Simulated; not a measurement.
# TmGe, r2SCAN: a self-consistent calculation at fixed positions

Program: an electronic-structure code (development build), plane waves with its own PAW datasets. The cell is a known structure type with other elements put in, then strained and with its atoms displaced. It was generated, and needn't be a real material.

## Input

Lengths are in Å, energies in eV and positions fractional. Keys for the starting density, mixing and convergence are left out.

```yaml
crystal:
  lattice:
    - [-0.048753, 2.899125, 2.866706]
    - [2.861516, -0.015974, 2.833927]
    - [2.890847, 2.895677, -0.045304]
  atoms:
    - { symbol: Tm, position: [0.984016, 0.938276, 0.014867] }
    - { symbol: Ge, position: [0.612697, 0.488879, 0.482778] }
kpoints:
  mp_grid: { grid: [5, 5, 5], shift: [0.5, 0.5, 0.5] }
magnetization:
  spin_polarized: false
scf:
  occupations: { method: fermi_dirac }
  lower_state_search: "off"
hamiltonian:
  pseudopotentials: { kind: paw }
  xc: r2scan
basis:
  ecutwfc: 500
```

## Result

- Free energy: -17224.8510 eV per cell, -8612.4255 eV per atom (its zero depends on the PAW datasets)
- Energy extrapolated to zero smearing: -17224.7133 eV per cell
- Valence electrons: 37
- k-points at the start of the run: 63
- Spin: not polarised

Electrons near each atom are the smooth valence density's integral over a sphere (radii in Å: Tm 1.40, Ge 1.40). The spheres may overlap, only waves up to 11 Å⁻¹ are summed, and the values aren't ionic charges.

| Atom | Electrons |
|---|---|
| Tm 1 | 20.97 |
| Ge 2 | 13.10 |

Long-wave Fourier components of the smooth valence density, as the integral over the cell of the density times exp(-iG·r), in electrons:

| h k l | d, Å | Re | Im |
|---|---|---|---|
| 1 0 0 | 3.373 | 8.83 | 8.47 |
| 0 0 1 | 3.368 | 6.40 | -2.71 |
| 0 1 0 | 3.322 | 5.15 | 5.60 |
| 1 1 1 | 3.298 | 6.46 | 11.6 |
| 1 0 1 | 2.905 | 23.3 | -5.30 |
| 0 1 1 | 2.900 | 24.1 | 6.15 |
| 1 1 0 | 2.872 | 21.0 | 1.47 |
| 1 0 -1 | 2.069 | 16.9 | -3.10 |
| 1 -1 0 | 2.059 | 16.8 | -8.60 |
| 0 1 -1 | 2.047 | 17.9 | 5.22 |
| 1 1 2 | 2.046 | 18.1 | 0.51 |
| 2 1 1 | 2.038 | 12.8 | -1.33 |
| 1 2 1 | 2.014 | 14.8 | 5.02 |
| 1 -1 -1 | 1.763 | 5.91 | 3.13 |

This state isn't known to be the ground state. Spin polarisation was switched off, and a magnetic state may lie much lower.
